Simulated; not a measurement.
# F2Mn2Cs2, r2SCAN: a self-consistent calculation at fixed positions

Program: an electronic-structure code (development build), plane waves with its own PAW datasets. The cell is a known structure type with other elements put in, at an estimated volume. It was generated, and needn't be a real material.

## Input

Lengths are in Å, energies in eV and positions fractional. Keys for the starting density, mixing and convergence are left out.

```yaml
crystal:
  lattice:
    - [4.24838141, 0.0, 0.0]
    - [0.0, 4.24838141, 0.0]
    - [0.0, 0.0, 7.78612449]
  atoms:
    - { symbol: F, position: [0.0, 0.5, 0.1884] }
    - { symbol: F, position: [0.5, 0.0, 0.8116] }
    - { symbol: Mn, position: [0.0, 0.0, 0.0], spin: 4.5 }
    - { symbol: Mn, position: [0.5, 0.5, 0.0], spin: -4.5 }
    - { symbol: Cs, position: [0.0, 0.5, 0.6434] }
    - { symbol: Cs, position: [0.5, 0.0, 0.3566] }
kpoints:
  mp_grid: { grid: [4, 4, 3], shift: [0.5, 0.5, 0.0] }
magnetization:
  spin_polarized: true
scf:
  occupations: { method: fermi_dirac }
hamiltonian:
  pseudopotentials: { kind: paw }
  xc: r2scan
basis:
  ecutwfc: 500
```

## Result

- Free energy: -20798.0218 eV per cell, -3466.3370 eV per atom (its zero depends on the PAW datasets)
- Energy extrapolated to zero smearing: -20797.9504 eV per cell
- Valence electrons: 62
- k-points at the start of the run: 6
- Spin: collinear
- Total spin moment of the cell: about 0.0 μB

Electrons near each atom are the smooth valence density's integral over a sphere (radii in Å: F 0.96, Mn 1.40, Cs 1.40). The spheres may overlap, only waves up to 11 Å⁻¹ are summed, and the values aren't ionic charges. The spin moments are the program's own, from other spheres that don't overlap.

| Atom | Electrons | Spin moment, μB |
|---|---|---|
| F 1 | 6.67 | 0.00 |
| F 2 | 6.67 | 0.00 |
| Mn 3 | 13.79 | 4.31 |
| Mn 4 | 13.79 | -4.31 |
| Cs 5 | 6.73 | 0.00 |
| Cs 6 | 6.73 | 0.00 |

Long-wave Fourier components of the smooth valence density, as its integral over the cell times exp(-iG·r), in electrons:

| h k l | d, Å | Re | Im |
|---|---|---|---|
| 0 0 1 | 7.786 | 24.1 | 0.00 |
| 0 0 2 | 3.893 | 12.8 | 0.00 |
| 0 1 1 | 3.729 | 0.00 | 4.59 |
| 0 1 -1 | 3.729 | 0.00 | -4.59 |
| 1 0 1 | 3.729 | 0.00 | -4.59 |
| 1 0 -1 | 3.729 | 0.00 | 4.59 |
| 1 1 0 | 3.004 | 3.46 | 0.00 |
| 1 -1 0 | 3.004 | 3.46 | 0.00 |
| 0 1 2 | 2.870 | 0.00 | 12.6 |
| 0 1 -2 | 2.870 | 0.00 | -12.6 |
| 1 0 2 | 2.870 | 0.00 | -12.6 |
| 1 0 -2 | 2.870 | 0.00 | 12.6 |
| 1 1 1 | 2.803 | 18.9 | 0.00 |
| 1 1 -1 | 2.803 | 18.9 | 0.00 |

This state isn't known to be the ground state.
